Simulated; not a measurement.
# S2NaTb, PBE: a self-consistent calculation at fixed positions

Program: an electronic-structure code (development build), plane waves with its own PAW datasets. The cell is a known structure type with other elements put in, then strained and with its atoms displaced. It was generated, and needn't be a real material.

## Input

Lengths are in Å, energies in eV and positions fractional. Keys for the starting density, mixing and convergence are left out.

```yaml
crystal:
  lattice:
    - [3.559785, 0.056253, -0.093716]
    - [-1.731176, 3.201279, 0.016032]
    - [-1.937824, 0.98219, 6.70192]
  atoms:
    - { symbol: S, position: [0.28925, 0.772081, 0.78374] }
    - { symbol: S, position: [0.781563, 0.308281, 0.205978] }
    - { symbol: Na, position: [0.553622, 0.509251, 0.507743] }
    - { symbol: Tb, position: [0.941091, 0.932521, 0.994014] }
kpoints:
  mp_grid: { grid: [6, 6, 3], shift: [0.5, 0.5, 0.0] }
magnetization:
  spin_polarized: false
scf:
  occupations: { method: fermi_dirac }
  lower_state_search: "off"
hamiltonian:
  pseudopotentials: { kind: paw }
  xc: pbe
basis:
  ecutwfc: 420
```

## Result

- Free energy: -13234.0532 eV per cell, -3308.5133 eV per atom (its zero depends on the PAW datasets)
- Energy extrapolated to zero smearing: -13233.7110 eV per cell
- Valence electrons: 40
- k-points at the start of the run: 54
- Spin: not polarised

Electrons near each atom are the smooth valence density's integral over a sphere (radii in Å: S 1.32, Na 1.40, Tb 1.40). The spheres may overlap, only waves up to 11 Å⁻¹ are summed, and the values aren't ionic charges.

| Atom | Electrons |
|---|---|
| S 1 | 5.67 |
| S 2 | 5.60 |
| Na 3 | 8.33 |
| Tb 4 | 17.46 |

Long-wave Fourier components of the smooth valence density, as its integral over the cell times exp(-iG·r), in electrons:

| h k l | d, Å | Re | Im |
|---|---|---|---|
| 0 0 1 | 6.658 | 11.1 | 1.11 |
| 0 0 2 | 3.329 | 13.8 | -0.09 |
| 0 1 0 | 3.196 | 3.63 | 5.64 |
| 1 0 0 | 3.090 | 4.58 | 6.61 |
| 1 0 -1 | 3.057 | 12.3 | 3.36 |
| 1 -1 -1 | 3.056 | 4.62 | 0.46 |
| 0 1 1 | 3.055 | 11.9 | 5.81 |
| 1 -1 0 | 2.909 | 12.6 | -2.58 |
| 0 1 -1 | 2.734 | 20.4 | 2.78 |
| 1 -1 -2 | 2.662 | 20.7 | -2.63 |
| 1 0 1 | 2.603 | 19.0 | 0.96 |
| 1 0 -2 | 2.545 | 1.99 | 4.95 |
| 0 1 2 | 2.489 | 1.29 | 5.98 |
| 1 -1 1 | 2.395 | 2.55 | 1.69 |

This state isn't known to be the ground state.
